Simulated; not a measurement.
# Hf2Ga2Te2, PBE: a self-consistent calculation at fixed positions

Program: an electronic-structure code (development build), plane waves with its own PAW datasets. The cell is a known structure type with other elements put in, at an estimated volume. It was generated, and needn't be a real material.

## Input

Lengths are in Å, energies in eV and positions fractional. Keys for the starting density, mixing and convergence are left out.

```yaml
crystal:
  lattice:
    - [3.684801, 0.0, 0.0]
    - [0.0, 3.684801, 0.0]
    - [0.0, 0.0, 9.769241]
  atoms:
    - { symbol: Hf, position: [0.0, 0.5, 0.217] }
    - { symbol: Hf, position: [0.5, 0.0, 0.783] }
    - { symbol: Ga, position: [0.0, 0.0, 0.0] }
    - { symbol: Ga, position: [0.5, 0.5, 0.0] }
    - { symbol: Te, position: [0.0, 0.5, 0.645] }
    - { symbol: Te, position: [0.5, 0.0, 0.355] }
kpoints:
  mp_grid: { grid: [5, 5, 2], shift: [0.0, 0.0, 0.5] }
magnetization:
  spin_polarized: false
scf:
  occupations: { method: gaussian, width: 0.0717 }
  lower_state_search: "off"
hamiltonian:
  pseudopotentials: { kind: paw }
  xc: pbe
basis:
  ecutwfc: 420
```

## Result

- Free energy: -52971.4852 eV per cell, -8828.5809 eV per atom (its zero depends on the PAW datasets)
- Energy extrapolated to zero smearing: -52971.4803 eV per cell
- Valence electrons: 110
- k-points at the start of the run: 6
- Spin: not polarised

Electrons near each atom are the smooth valence density's integral over a sphere (radii in Å: Hf 1.40, Ga 1.40, Te 1.40). The spheres may overlap, only waves up to 11 Å⁻¹ are summed, and the values aren't ionic charges.

| Atom | Electrons |
|---|---|
| Hf 1 | 23.93 |
| Hf 2 | 23.93 |
| Ga 3 | 12.39 |
| Ga 4 | 12.39 |
| Te 5 | 14.26 |
| Te 6 | 14.26 |

Long-wave Fourier components of the smooth valence density, as its integral over the cell times exp(-iG·r), in electrons:

| h k l | d, Å | Re | Im |
|---|---|---|---|
| 0 0 1 | 9.769 | 16.7 | 0.00 |
| 0 0 2 | 4.885 | -24.1 | 0.00 |
| 0 1 1 | 3.448 | 0.00 | 20.2 |
| 0 1 -1 | 3.448 | 0.00 | -20.2 |
| 1 0 1 | 3.448 | 0.00 | -20.2 |
| 1 0 -1 | 3.448 | 0.00 | 20.2 |
| 0 0 3 | 3.256 | 15.9 | 0.00 |
| 0 1 2 | 2.942 | 0.00 | 31.8 |
| 0 1 -2 | 2.942 | 0.00 | -31.8 |
| 1 0 2 | 2.942 | 0.00 | -31.8 |
| 1 0 -2 | 2.942 | 0.00 | 31.8 |
| 1 1 0 | 2.606 | -30.8 | 0.00 |
| 1 -1 0 | 2.606 | -30.8 | 0.00 |
| 1 1 1 | 2.518 | 19.8 | 0.00 |

This state isn't known to be the ground state.
